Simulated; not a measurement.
# BS2Eu, a composed functional: a self-consistent calculation at fixed positions

Program: an electronic-structure code (development build), plane waves with its own PAW datasets. The system is an isolated atom, molecule or cluster in a periodic box.

## Input

Lengths are in Å, energies in eV and positions fractional. Keys for the starting density, mixing and convergence are left out.

```yaml
crystal:
  lattice:
    - [10.858827, 0.0, 0.0]
    - [0.0, 9.451456, 0.0]
    - [0.0, 0.0, 10.197365]
  atoms:
    - { symbol: B, position: [0.655490231, 0.472332618, 0.486925439] }
    - { symbol: S, position: [0.594162842, 0.604190905, 0.633143271] }
    - { symbol: Eu, position: [0.344509769, 0.561901094, 0.536752948], spin: 7 }
    - { symbol: S, position: [0.518002453, 0.395809095, 0.366856729] }
kpoints:
  mp_grid: { grid: [1, 1, 1], shift: [0, 0, 0] }
magnetization:
  spin_polarized: true
scf:
  occupations: { method: gaussian, width: 0.0675 }
hamiltonian:
  pseudopotentials: { kind: paw }
  xc: { preset: r2scan0, exx: 0.057 }
basis:
  ecutwfc: 500
```

## Result

- Free energy: -10746.3925 eV per cell, -2686.5981 eV per atom (its zero depends on the PAW datasets)
- Valence electrons: 32
- k-points at the start of the run: 1
- Spin: collinear
- Total spin moment of the cell: about 8.0 μB

Electrons near each atom are the smooth valence density's integral over a sphere (radii in Å: B 1.15, S 1.32, Eu 1.40). The spheres may overlap, only waves up to 11 Å⁻¹ are summed, and the values aren't ionic charges. The spin moments are the program's own, from other spheres that don't overlap.

| Atom | Electrons | Spin moment, μB |
|---|---|---|
| B 1 | 2.26 | 0.34 |
| S 2 | 5.23 | 0.00 |
| Eu 3 | 14.78 | 6.96 |
| S 4 | 5.20 | 0.00 |

Long-wave Fourier components of the smooth valence density, as its integral over the cell times exp(-iG·r), in electrons:

| h k l | d, Å | Re | Im |
|---|---|---|---|
| 1 0 0 | 10.859 | -21.3 | -6.33 |
| 0 0 1 | 10.197 | -25.6 | 3.25 |
| 0 1 0 | 9.451 | -26.0 | 5.25 |
| 1 0 1 | 7.434 | 17.3 | 6.11 |
| 1 0 -1 | 7.434 | 15.2 | 8.32 |
| 1 1 0 | 7.129 | 20.3 | 3.88 |
| 1 -1 0 | 7.129 | 13.6 | 8.52 |
| 0 1 1 | 6.932 | 15.0 | -7.71 |
| 0 1 -1 | 6.932 | 27.5 | -2.05 |
| 1 1 1 | 5.843 | -13.1 | -3.88 |
| 1 1 -1 | 5.843 | -20.5 | -4.96 |
| 1 -1 1 | 5.843 | -15.7 | -7.46 |
| 1 -1 -1 | 5.843 | -3.53 | -10.7 |
| 2 0 0 | 5.429 | 0.98 | 5.07 |

This state isn't known to be the ground state.
